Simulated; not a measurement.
# Si2LuRu2, a composed functional: a self-consistent calculation at fixed positions

Program: an electronic-structure code (development build), plane waves with its own PAW datasets. The cell is a known structure type with other elements put in, at an estimated volume. It was generated, and needn't be a real material.

## Input

Lengths are in Å, energies in eV and positions fractional. Keys for the starting density, mixing and convergence are left out.

```yaml
crystal:
  lattice:
    - [0.0, 4.092112, 0.0]
    - [4.092112, 0.0, 0.0]
    - [2.046056, 2.046056, -4.965603]
  atoms:
    - { symbol: Si, position: [0.37, 0.37, 0.26] }
    - { symbol: Si, position: [0.63, 0.63, 0.74] }
    - { symbol: Lu, position: [0.0, 0.0, 0.0] }
    - { symbol: Ru, position: [0.75, 0.25, 0.5] }
    - { symbol: Ru, position: [0.25, 0.75, 0.5] }
kpoints:
  mp_grid: { grid: [5, 5, 4], shift: [0.0, 0.0, 0.5] }
magnetization:
  spin_polarized: false
scf:
  occupations: { method: gaussian, width: 0.024 }
  lower_state_search: "off"
hamiltonian:
  pseudopotentials: { kind: paw }
  xc: { exchange: { pbe: 0.57, rpw86: 0.43 }, correlation: lda }
basis:
  ecutwfc: 420
```

## Result

- Free energy: -28051.2367 eV per cell, -5610.2473 eV per atom (its zero depends on the PAW datasets)
- Energy extrapolated to zero smearing: -28051.2362 eV per cell
- Valence electrons: 65
- k-points at the start of the run: 30
- Spin: not polarised

Electrons near each atom are the smooth valence density's integral over a sphere (radii in Å: Si 1.40, Lu 1.40, Ru 1.40). The spheres may overlap, only waves up to 11 Å⁻¹ are summed, and the values aren't ionic charges.

| Atom | Electrons |
|---|---|
| Si 1 | 4.03 |
| Si 2 | 4.03 |
| Lu 3 | 22.80 |
| Ru 4 | 15.55 |
| Ru 5 | 15.55 |

Long-wave Fourier components of the smooth valence density, as its integral over the cell times exp(-iG·r), in electrons:

| h k l | d, Å | Re | Im |
|---|---|---|---|
| 0 0 1 | 4.966 | -5.59 | 0.00 |
| 0 1 0 | 3.784 | 16.7 | 0.00 |
| 0 1 1 | 3.784 | 16.7 | 0.00 |
| 1 0 0 | 3.784 | 16.7 | 0.00 |
| 1 0 1 | 3.784 | 16.7 | 0.00 |
| 1 1 1 | 2.894 | 0.03 | 0.00 |
| 0 1 2 | 2.574 | 16.6 | 0.00 |
| 0 1 -1 | 2.574 | 16.6 | 0.00 |
| 1 0 2 | 2.574 | 16.6 | 0.00 |
| 1 0 -1 | 2.574 | 16.6 | 0.00 |
| 1 1 0 | 2.500 | 31.1 | 0.00 |
| 1 1 2 | 2.500 | 31.2 | 0.00 |
| 1 -1 1 | 2.500 | 31.2 | 0.00 |
| 1 -1 -1 | 2.500 | 31.2 | 0.00 |

This state isn't known to be the ground state.
